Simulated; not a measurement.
# Pd2Ag4, a composed functional: a self-consistent calculation at fixed positions

Program: an electronic-structure code (development build), plane waves with its own PAW datasets. The cell is a known structure type with other elements put in, then strained and with its atoms displaced. It was generated, and needn't be a real material.

## Input

Lengths are in Å, energies in eV and positions fractional. Keys for the starting density, mixing and convergence are left out.

```yaml
crystal:
  lattice:
    - [-3.044293, 3.041098, 2.611777]
    - [3.042367, -3.039814, 2.608029]
    - [3.04849, 3.044011, -2.610278]
  atoms:
    - { symbol: Pd, position: [0.284593, 0.302733, 0.055657] }
    - { symbol: Pd, position: [0.746529, 0.750069, 0.030247] }
    - { symbol: Ag, position: [0.641699, 0.099987, 0.806109] }
    - { symbol: Ag, position: [0.218083, 0.359052, 0.528985] }
    - { symbol: Ag, position: [0.297915, 0.808133, 0.1532] }
    - { symbol: Ag, position: [0.828733, 0.607097, 0.487753] }
kpoints:
  mp_grid: { grid: [5, 5, 4], shift: [0.5, 0.0, 0.5] }
magnetization:
  spin_polarized: false
scf:
  occupations: { method: fermi_dirac, width: 0.0299 }
  lower_state_search: "off"
hamiltonian:
  pseudopotentials: { kind: paw }
  xc: { exchange: r2scan, correlation: pbe }
basis:
  ecutwfc: 500
```

## Result

- Free energy: -44383.1038 eV per cell, -7397.1840 eV per atom (its zero depends on the PAW datasets)
- Energy extrapolated to zero smearing: -44383.1024 eV per cell
- Valence electrons: 112
- k-points at the start of the run: 50
- Spin: not polarised

Electrons near each atom are the smooth valence density's integral over a sphere (radii in Å: Pd 1.40, Ag 1.40). The spheres may overlap, only waves up to 11 Å⁻¹ are summed, and the values aren't ionic charges.

| Atom | Electrons |
|---|---|
| Pd 1 | 17.80 |
| Pd 2 | 17.74 |
| Ag 3 | 18.15 |
| Ag 4 | 18.31 |
| Ag 5 | 18.31 |
| Ag 6 | 18.23 |

Long-wave Fourier components of the smooth valence density, as its integral over the cell times exp(-iG·r), in electrons:

| h k l | d, Å | Re | Im |
|---|---|---|---|
| 0 0 1 | 4.308 | 11.4 | -4.28 |
| 1 -1 0 | 4.302 | 11.1 | 1.75 |
| 1 0 -1 | 3.965 | 2.07 | 2.14 |
| 1 0 0 | 3.963 | -7.05 | -3.79 |
| 0 1 0 | 3.962 | -8.21 | 3.66 |
| 0 1 -1 | 3.961 | 3.28 | 0.62 |
| 1 -1 -1 | 3.045 | 6.90 | 11.1 |
| 1 -1 1 | 3.043 | -5.16 | -1.08 |
| 1 1 -1 | 2.610 | 22.4 | 7.89 |
| 1 0 -2 | 2.416 | 33.5 | -1.55 |
| 0 1 1 | 2.415 | 31.3 | 11.2 |
| 1 0 1 | 2.415 | -27.9 | -4.30 |
| 0 1 -2 | 2.414 | -31.4 | -2.96 |
| 2 -1 -1 | 2.414 | -34.0 | 7.70 |

This state isn't known to be the ground state.
